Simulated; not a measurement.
# GeLuAu, r2SCAN: a self-consistent calculation at fixed positions

Program: an electronic-structure code (development build), plane waves with its own PAW datasets. The cell is a known structure type with other elements put in, then strained and with its atoms displaced. It was generated, and needn't be a real material.

## Input

Lengths are in Å, energies in eV and positions fractional. Keys for the starting density, mixing and convergence are left out.

```yaml
crystal:
  lattice:
    - [0.001805, 3.240691, 3.258814]
    - [3.238446, 0.000983, 3.259636]
    - [3.228458, 3.231526, 0.010971]
  atoms:
    - { symbol: Ge, position: [0.046265, 0.018174, 0.010415] }
    - { symbol: Lu, position: [0.577373, 0.495778, 0.460518] }
    - { symbol: Au, position: [0.283354, 0.273561, 0.25105] }
kpoints:
  mp_grid: { grid: [5, 5, 5], shift: [0.0, 0.0, 0.0] }
magnetization:
  spin_polarized: false
scf:
  occupations: { method: tetrahedron }
  lower_state_search: "off"
hamiltonian:
  pseudopotentials: { kind: paw }
  xc: r2scan
basis:
  ecutwfc: 500
```

## Result

- Free energy: -32212.2167 eV per cell, -10737.4056 eV per atom (its zero depends on the PAW datasets)
- Valence electrons: 58
- k-points at the start of the run: 63
- Spin: not polarised

Electrons near each atom are the smooth valence density's integral over a sphere (radii in Å: Ge 1.40, Lu 1.40, Au 1.40). The spheres may overlap, only waves up to 11 Å⁻¹ are summed, and the values aren't ionic charges.

| Atom | Electrons |
|---|---|
| Ge 1 | 12.80 |
| Lu 2 | 22.89 |
| Au 3 | 18.09 |

Long-wave Fourier components of the smooth valence density, as the integral over the cell of the density times exp(-iG·r), in electrons:

| h k l | d, Å | Re | Im |
|---|---|---|---|
| 1 1 1 | 3.747 | -4.13 | 12.0 |
| 0 1 0 | 3.746 | -10.5 | -15.5 |
| 1 0 0 | 3.744 | -9.42 | -7.68 |
| 0 0 1 | 3.730 | -7.88 | -19.2 |
| 1 1 0 | 3.254 | 13.7 | -7.57 |
| 1 0 1 | 3.236 | 14.7 | -5.06 |
| 0 1 1 | 3.232 | 14.8 | 4.98 |
| 2 1 1 | 2.298 | 24.0 | -19.4 |
| 1 2 1 | 2.297 | 28.3 | -11.3 |
| 0 1 -1 | 2.291 | 30.5 | -4.75 |
| 1 -1 0 | 2.290 | 28.9 | -8.90 |
| 1 0 -1 | 2.289 | 26.8 | -13.0 |
| 1 1 2 | 2.284 | 29.1 | -6.69 |
| 2 2 1 | 1.963 | -9.50 | -2.85 |

This state isn't known to be the ground state.
